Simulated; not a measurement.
# F8Sc2Li2, PBE: a self-consistent calculation at fixed positions

Program: an electronic-structure code (development build), plane waves with its own PAW datasets. The cell is strained, with displaced atoms. It was generated, and needn't be a real material.

## Input

Lengths are in Å, energies in eV and positions fractional. Keys for the starting density, mixing and convergence are left out.

```yaml
crystal:
  lattice:
    - [0.094291, 4.864729, 0.113271]
    - [5.061735, 0.094291, 0.266505]
    - [2.308463, 2.364944, -4.90346]
  atoms:
    - { symbol: F, position: [0.122507, 0.326346, 0.91403] }
    - { symbol: F, position: [0.828127, 0.979597, 0.405537] }
    - { symbol: F, position: [0.489917, 0.734838, 0.911842] }
    - { symbol: F, position: [0.244555, 0.669301, 0.408987] }
    - { symbol: F, position: [0.866498, 0.654597, 0.091784] }
    - { symbol: F, position: [0.178553, 0.03919, 0.580416] }
    - { symbol: F, position: [0.527285, 0.228031, 0.120816] }
    - { symbol: F, position: [0.719482, 0.364097, 0.590141] }
    - { symbol: Sc, position: [0.879275, 0.592546, 0.759643] }
    - { symbol: Sc, position: [0.139509, 0.369011, 0.229051] }
    - { symbol: Li, position: [0.342027, 0.111484, 0.780977] }
    - { symbol: Li, position: [0.617478, 0.864212, 0.265066] }
kpoints:
  mp_grid: { grid: [4, 4, 4], shift: [0.5, 0.0, 0.5] }
magnetization:
  spin_polarized: false
scf:
  occupations: { method: fermi_dirac }
  lower_state_search: "off"
hamiltonian:
  pseudopotentials: { kind: paw }
  xc: pbe
basis:
  ecutwfc: 420
```

## Result

- Free energy: -11167.4002 eV per cell, -930.6167 eV per atom (its zero depends on the PAW datasets)
- Energy extrapolated to zero smearing: -11167.4002 eV per cell
- Valence electrons: 84
- k-points at the start of the run: 32
- Spin: not polarised

Electrons near each atom are the smooth valence density's integral over a sphere (radii in Å: F 0.96, Sc 1.40, Li 1.40). The spheres may overlap, only waves up to 11 Å⁻¹ are summed, and the values aren't ionic charges.

| Atom | Electrons |
|---|---|
| F 1 | 6.83 |
| F 2 | 6.74 |
| F 3 | 6.76 |
| F 4 | 6.75 |
| F 5 | 6.78 |
| F 6 | 6.74 |
| F 7 | 6.77 |
| F 8 | 6.73 |
| Sc 9 | 9.96 |
| Sc 10 | 9.91 |
| Li 11 | 4.44 |
| Li 12 | 4.49 |

Long-wave Fourier components of the smooth valence density, as its integral over the cell times exp(-iG·r), in electrons:

| h k l | d, Å | Re | Im |
|---|---|---|---|
| 0 0 1 | 5.069 | 0.92 | -1.78 |
| 0 1 0 | 4.711 | -10.1 | -1.57 |
| 1 0 0 | 4.457 | 8.98 | -0.20 |
| 0 1 1 | 4.336 | -13.0 | -3.09 |
| 1 0 1 | 4.310 | -8.75 | 1.13 |
| 1 1 1 | 3.559 | -2.03 | -1.08 |
| 1 -1 0 | 3.439 | -0.56 | -1.37 |
| 1 1 0 | 3.068 | -13.3 | -2.64 |
| 0 1 -1 | 2.952 | -8.26 | 1.83 |
| 1 -1 1 | 2.901 | 14.3 | 2.40 |
| 1 0 -1 | 2.832 | -3.07 | -0.66 |
| 1 -1 -1 | 2.793 | -8.70 | 2.14 |
| 1 1 2 | 2.779 | 14.3 | -0.41 |
| 1 0 2 | 2.720 | 4.61 | 0.46 |

This state isn't known to be the ground state.
